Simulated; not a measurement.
# LaCoGe3, PBE with spin-orbit coupling: a self-consistent calculation at fixed positions

Program: an electronic-structure code (development build), plane waves with its own PAW datasets. The cell is a known structure type with other elements put in, then strained and with its atoms displaced. It was generated, and needn't be a real material.

## Input

Lengths are in Å, energies in eV and positions fractional. Keys for the starting density, mixing and convergence are left out.

```yaml
crystal:
  lattice:
    - [-0.004916, 4.46324, 0.00035]
    - [4.454735, -0.004916, 0.002085]
    - [2.222528, 2.228763, -5.091089]
  atoms:
    - { symbol: La, position: [0.980749, 0.030642, 0.000196] }
    - { symbol: Co, position: [0.712944, 0.635152, 0.676452], spin: 3, spin_axis: [0.37132, 0.37236, -0.85057] }
    - { symbol: Ge, position: [0.38215, 0.436888, 0.116233] }
    - { symbol: Ge, position: [0.785619, 0.283001, 0.463562] }
    - { symbol: Ge, position: [0.257662, 0.715037, 0.513582] }
kpoints:
  mp_grid: { grid: [5, 5, 4], shift: [0.0, 0.5, 0.0] }
magnetization:
  noncollinear: true
  spin_orbit: true
scf:
  occupations: { method: fermi_dirac }
hamiltonian:
  pseudopotentials: { kind: paw_fr }
  xc: pbe
basis:
  ecutwfc: 420
```

## Result

- Free energy: -24269.4234 eV per cell, -4853.8847 eV per atom (its zero depends on the PAW datasets)
- Energy extrapolated to zero smearing: -24269.3881 eV per cell
- Valence electrons: 70
- k-points at the start of the run: 100
- Spin: spinor wavefunctions, with every site's spin moment under 0.01 μB

Electrons near each atom are the smooth valence density's integral over a sphere (radii in Å: La 1.40, Co 1.39, Ge 1.40). The spheres may overlap, only waves up to 11 Å⁻¹ are summed, and the values aren't ionic charges.

| Atom | Electrons |
|---|---|
| La 1 | 8.20 |
| Co 2 | 16.96 |
| Ge 3 | 13.00 |
| Ge 4 | 12.96 |
| Ge 5 | 12.97 |

Long-wave Fourier components of the smooth valence density, as the integral over the cell of the density times exp(-iG·r), in electrons:

| h k l | d, Å | Re | Im |
|---|---|---|---|
| 0 0 1 | 5.092 | -14.1 | 3.85 |
| 1 0 0 | 4.088 | -3.62 | 6.95 |
| 1 0 1 | 4.088 | -14.7 | -8.69 |
| 0 1 0 | 4.083 | -18.6 | 5.26 |
| 0 1 1 | 4.080 | -8.81 | -10.8 |
| 1 -1 0 | 3.156 | 5.35 | 1.37 |
| 1 1 1 | 3.150 | 6.57 | 2.75 |
| 1 0 -1 | 2.702 | 9.63 | -10.5 |
| 1 0 2 | 2.702 | 3.22 | 1.51 |
| 0 1 -1 | 2.701 | 17.3 | -6.14 |
| 0 1 2 | 2.699 | 12.5 | 8.48 |
| 1 -1 1 | 2.683 | 29.0 | 8.21 |
| 1 -1 -1 | 2.682 | 15.3 | -1.73 |
| 1 1 0 | 2.679 | 17.2 | -3.95 |

This state isn't known to be the ground state.
